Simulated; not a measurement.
# AuTb2Si4Al6, a composed functional: a self-consistent calculation at fixed positions

Program: an electronic-structure code (development build), plane waves with its own PAW datasets. The cell is strained, with displaced atoms. It was generated, and needn't be a real material.

## Input

Lengths are in Å, energies in eV and positions fractional. Keys for the starting density, mixing and convergence are left out.

```yaml
crystal:
  lattice:
    - [2.071792, 3.529733, 0.023915]
    - [-2.023829, 3.502041, 0.019866]
    - [0.000289, -2.242314, 16.675881]
  atoms:
    - { symbol: Au, position: [0.076046, 0.963775, 0.01703] }
    - { symbol: Tb, position: [0.433801, 0.488561, 0.299788] }
    - { symbol: Tb, position: [0.467138, 0.707968, 0.700066] }
    - { symbol: Si, position: [0.130964, 0.158004, 0.405147] }
    - { symbol: Si, position: [0.961593, 0.843619, 0.593384] }
    - { symbol: Al, position: [0.702113, 0.68954, 0.058865] }
    - { symbol: Al, position: [0.375902, 0.31361, 0.938326] }
    - { symbol: Al, position: [0.826794, 0.818431, 0.444457] }
    - { symbol: Al, position: [0.187415, 0.204085, 0.551267] }
    - { symbol: Si, position: [0.768419, 0.794408, 0.201237] }
    - { symbol: Si, position: [0.328138, 0.265174, 0.812745] }
    - { symbol: Al, position: [0.053004, 0.030209, 0.163286] }
    - { symbol: Al, position: [0.934653, 0.900042, 0.838823] }
kpoints:
  mp_grid: { grid: [5, 5, 1], shift: [0.0, 0.5, 0.0] }
magnetization:
  spin_polarized: false
scf:
  occupations: { method: fermi_dirac, width: 0.0383 }
  lower_state_search: standard
hamiltonian:
  pseudopotentials: { kind: paw }
  xc: { exchange: r2scan, correlation: pbe }
basis:
  ecutwfc: 500
```

## Result

- Free energy: -38861.2974 eV per cell, -2989.3306 eV per atom (its zero depends on the PAW datasets)
- Energy extrapolated to zero smearing: -38861.2753 eV per cell
- Valence electrons: 91
- k-points at the start of the run: 13
- Spin: not polarised

Electrons near each atom are the smooth valence density's integral over a sphere (radii in Å: Au 1.40, Tb 1.40, Si 1.40, Al 1.40). The spheres may overlap, only waves up to 11 Å⁻¹ are summed, and the values aren't ionic charges.

| Atom | Electrons |
|---|---|
| Au 1 | 18.32 |
| Tb 2 | 16.87 |
| Tb 3 | 16.96 |
| Si 4 | 3.71 |
| Si 5 | 3.81 |
| Al 6 | 2.55 |
| Al 7 | 2.43 |
| Al 8 | 2.31 |
| Al 9 | 2.38 |
| Si 10 | 3.88 |
| Si 11 | 4.02 |
| Al 12 | 2.59 |
| Al 13 | 2.42 |

Long-wave Fourier components of the smooth valence density, as its integral over the cell times exp(-iG·r), in electrons:

| h k l | d, Å | Re | Im |
|---|---|---|---|
| 0 0 1 | 16.689 | 6.26 | -2.20 |
| 0 0 2 | 8.345 | -8.53 | -3.14 |
| 0 0 3 | 5.563 | 33.4 | -4.44 |
| 0 0 4 | 4.172 | 19.1 | -6.22 |
| 1 0 0 | 3.553 | -9.02 | -14.6 |
| 1 0 -1 | 3.521 | 16.4 | 0.27 |
| 0 1 0 | 3.511 | 0.41 | 14.9 |
| 1 1 -1 | 3.504 | -6.16 | 5.47 |
| 1 1 0 | 3.487 | 26.2 | -6.34 |
| 0 1 -1 | 3.482 | 26.2 | -7.42 |
| 1 0 1 | 3.431 | 15.3 | -5.58 |
| 0 1 1 | 3.391 | 5.49 | 6.27 |
| 1 1 -2 | 3.374 | 9.42 | 0.61 |
| 1 0 -2 | 3.346 | 28.1 | 3.11 |

This state isn't known to be the ground state.
